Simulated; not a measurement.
# AsH3, r2SCAN: a self-consistent calculation at fixed positions

Program: an electronic-structure code (development build), plane waves with its own PAW datasets. The system is an isolated atom, molecule or cluster in a periodic box.

## Input

Lengths are in Å, energies in eV and positions fractional. Keys for the starting density, mixing and convergence are left out.

```yaml
crystal:
  lattice:
    - [13.226845, 0.0, 0.0]
    - [0.0, 12.072455, 0.0]
    - [0.0, 0.0, 13.102435]
  atoms:
    - { symbol: As, position: [0.504133559, 0.457074169, 0.475448864] }
    - { symbol: H, position: [0.48127934, 0.510384065, 0.578856337] }
    - { symbol: H, position: [0.582817573, 0.542925831, 0.450001747] }
    - { symbol: H, position: [0.417182427, 0.504166068, 0.421143663] }
kpoints:
  mp_grid: { grid: [1, 1, 1], shift: [0.0, 0.0, 0.0] }
magnetization:
  spin_polarized: false
scf:
  occupations: { method: gaussian, width: 0.074 }
  lower_state_search: "off"
hamiltonian:
  pseudopotentials: { kind: paw }
  xc: r2scan
basis:
  ecutwfc: 500
```

## Result

- Free energy: -4911.9233 eV per cell, -1227.9808 eV per atom (its zero depends on the PAW datasets)
- Energy extrapolated to zero smearing: -4911.9233 eV per cell
- Valence electrons: 18
- k-points at the start of the run: 1
- Spin: not polarised

Electrons near each atom are the smooth valence density's integral over a sphere (radii in Å: As 1.40, H 0.66). The spheres may overlap, only waves up to 11 Å⁻¹ are summed, and the values aren't ionic charges.

| Atom | Electrons |
|---|---|
| As 1 | 14.53 |
| H 2 | 0.69 |
| H 3 | 0.70 |
| H 4 | 0.73 |

Long-wave Fourier components of the smooth valence density, as its integral over the cell times exp(-iG·r), in electrons:

| h k l | d, Å | Re | Im |
|---|---|---|---|
| 1 0 0 | 13.227 | -17.3 | 0.28 |
| 0 0 1 | 13.102 | -17.1 | -2.55 |
| 0 1 0 | 12.072 | -16.9 | -3.56 |
| 1 0 1 | 9.309 | 16.5 | 2.08 |
| 1 0 -1 | 9.309 | 16.4 | -2.70 |
| 1 1 0 | 8.917 | 16.2 | 3.28 |
| 1 -1 0 | 8.917 | 16.2 | -3.74 |
| 0 1 1 | 8.878 | 15.5 | 5.82 |
| 0 1 -1 | 8.878 | 16.6 | 1.08 |
| 1 1 1 | 7.372 | -15.0 | -5.35 |
| 1 1 -1 | 7.372 | -16.0 | -0.92 |
| 1 -1 1 | 7.372 | -16.0 | 1.43 |
| 1 -1 -1 | 7.372 | -14.9 | 5.92 |
| 2 0 0 | 6.613 | 15.5 | -0.52 |

This state isn't known to be the ground state.
